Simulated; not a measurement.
# Pd2F4, r2SCAN +U: a self-consistent calculation at fixed positions

Program: an electronic-structure code (development build), plane waves with its own PAW datasets. The cell is a known structure type with other elements put in, at an estimated volume. It was generated, and needn't be a real material.

## Input

Lengths are in Å, energies in eV and positions fractional. Keys for the starting density, mixing and convergence are left out.

```yaml
crystal:
  lattice:
    - [5.12700819, 0.0, 0.0]
    - [0.0, 5.12700819, 0.0]
    - [0.0, 0.0, 3.37024743]
  atoms:
    - { symbol: Pd, position: [0.0, 0.0, 0.0], spin: 2.0 }
    - { symbol: Pd, position: [0.5, 0.5, 0.5], spin: -2.0 }
    - { symbol: F, position: [0.304, 0.304, 0.0] }
    - { symbol: F, position: [0.696, 0.696, 0.0] }
    - { symbol: F, position: [0.804, 0.196, 0.5] }
    - { symbol: F, position: [0.196, 0.804, 0.5] }
kpoints:
  mp_grid: { grid: [4, 4, 5], shift: [0.0, 0.0, 0.0] }
magnetization:
  spin_polarized: true
scf:
  occupations: { method: fermi_dirac }
hamiltonian:
  pseudopotentials: { kind: paw }
  xc: r2scan
  hubbard:
    projectors: all-electron-ortho-atomic
    sites: [{ species: Pd, l: d, u_eff: 3.94 }]
basis:
  ecutwfc: 500
```

## Result

- Free energy: -17205.6046 eV per cell, -2867.6008 eV per atom (its zero depends on the PAW datasets)
- Energy extrapolated to zero smearing: -17205.6046 eV per cell
- Valence electrons: 64
- k-points at the start of the run: 21
- Spin: collinear
- Total spin moment of the cell: about 0.0 μB

Electrons near each atom are the smooth valence density's integral over a sphere (radii in Å: Pd 1.40, F 0.96). The spheres may overlap, only waves up to 11 Å⁻¹ are summed, and the values aren't ionic charges. The spin moments are the program's own, from other spheres that don't overlap.

| Atom | Electrons | Spin moment, μB |
|---|---|---|
| Pd 1 | 16.74 | 1.49 |
| Pd 2 | 16.74 | -1.49 |
| F 3 | 6.71 | -0.06 |
| F 4 | 6.71 | -0.06 |
| F 5 | 6.71 | 0.06 |
| F 6 | 6.71 | 0.06 |

Long-wave Fourier components of the smooth valence density, as its integral over the cell times exp(-iG·r), in electrons:

| h k l | d, Å | Re | Im |
|---|---|---|---|
| 1 1 0 | 3.625 | 28.4 | 0.00 |
| 1 -1 0 | 3.625 | 28.4 | 0.00 |
| 0 1 1 | 2.816 | 14.8 | 0.00 |
| 0 1 -1 | 2.816 | 14.8 | 0.00 |
| 1 0 1 | 2.816 | 14.8 | 0.00 |
| 1 0 -1 | 2.816 | 14.8 | 0.00 |
| 0 2 0 | 2.563 | 4.63 | 0.00 |
| 2 0 0 | 2.563 | 4.63 | 0.00 |
| 1 1 1 | 2.468 | -17.2 | 0.00 |
| 1 1 -1 | 2.468 | -17.2 | 0.00 |
| 1 -1 1 | 2.468 | 17.2 | 0.00 |
| 1 -1 -1 | 2.468 | 17.2 | 0.00 |
| 1 2 0 | 2.293 | 10.8 | 0.00 |
| 1 -2 0 | 2.293 | -10.8 | 0.00 |

This state isn't known to be the ground state.
